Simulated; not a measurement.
# V2Mg2O8Li2, PBEsol: a self-consistent calculation at fixed positions

Program: an electronic-structure code (development build), plane waves with its own PAW datasets. The cell is a slab in vacuum. It was generated, and needn't be a real material.

## Input

Lengths are in Å, energies in eV and positions fractional. Keys for the starting density, mixing and convergence are left out.

```yaml
crystal:
  lattice:
    - [6.445544, 0.0, 0.0]
    - [0.058246, -5.308671, 0.0]
    - [0.0, 0.0, 12.106297]
  atoms:
    - { symbol: V, position: [0.742017, 0.823079, 0.337313] }
    - { symbol: V, position: [0.245474, 0.795275, 0.058205] }
    - { symbol: Mg, position: [0.990939, 0.306495, 0.200149] }
    - { symbol: Mg, position: [0.493955, 0.310611, 0.199695] }
    - { symbol: O, position: [0.742487, 0.483415, 0.288827] }
    - { symbol: O, position: [0.251661, 0.125727, 0.110799] }
    - { symbol: O, position: [0.248143, 0.434636, 0.300899] }
    - { symbol: O, position: [0.746545, 0.17883, 0.091408] }
    - { symbol: O, position: [0.463279, 0.63451, 0.105388] }
    - { symbol: O, position: [0.97045, 0.968521, 0.295737] }
    - { symbol: O, position: [0.52525, 0.973538, 0.29513] }
    - { symbol: O, position: [0.028614, 0.637492, 0.103974] }
    - { symbol: Li, position: [0.752465, 0.77642, 0.062122] }
    - { symbol: Li, position: [0.243745, 0.835897, 0.334351] }
kpoints:
  mp_grid: { grid: [3, 4, 1], shift: [0.5, 0.0, 0.0] }
magnetization:
  spin_polarized: false
scf:
  occupations: { method: fermi_dirac }
  lower_state_search: "off"
hamiltonian:
  pseudopotentials: { kind: paw }
  xc: pbesol
basis:
  ecutwfc: 420
```

## Result

- Free energy: -14490.8600 eV per cell, -1035.0614 eV per atom (its zero depends on the PAW datasets)
- Energy extrapolated to zero smearing: -14490.6695 eV per cell
- Valence electrons: 100
- k-points at the start of the run: 7
- Spin: not polarised

Electrons near each atom are the smooth valence density's integral over a sphere (radii in Å: V 1.40, Mg 1.40, O 0.95, Li 1.40). The spheres may overlap, only waves up to 11 Å⁻¹ are summed, and the values aren't ionic charges.

| Atom | Electrons |
|---|---|
| V 1 | 13.45 |
| V 2 | 13.39 |
| Mg 3 | 9.30 |
| Mg 4 | 9.40 |
| O 5 | 5.57 |
| O 6 | 5.57 |
| O 7 | 5.47 |
| O 8 | 5.46 |
| O 9 | 5.64 |
| O 10 | 5.64 |
| O 11 | 5.68 |
| O 12 | 5.65 |
| Li 13 | 2.85 |
| Li 14 | 2.96 |

Long-wave Fourier components of the smooth valence density, as its integral over the cell times exp(-iG·r), in electrons:

| h k l | d, Å | Re | Im |
|---|---|---|---|
| 0 0 1 | 12.106 | 24.7 | -74.3 |
| 1 0 0 | 6.445 | -0.45 | -0.21 |
| 0 0 2 | 6.053 | -23.6 | -17.2 |
| 1 0 1 | 5.689 | 4.79 | -13.1 |
| 1 0 -1 | 5.689 | -3.84 | -14.2 |
| 0 1 0 | 5.309 | 2.30 | 6.33 |
| 0 1 1 | 4.862 | -4.04 | 0.33 |
| 0 1 -1 | 4.862 | -0.81 | 0.23 |
| 1 0 2 | 4.412 | -14.1 | -11.2 |
| 1 0 -2 | 4.412 | 15.4 | -10.3 |
| 1 1 0 | 4.120 | 1.52 | 2.64 |
| 1 -1 0 | 4.076 | -1.10 | 2.06 |
| 0 0 3 | 4.035 | 12.6 | -7.81 |
| 0 1 2 | 3.991 | -5.87 | 21.8 |

This state isn't known to be the ground state.
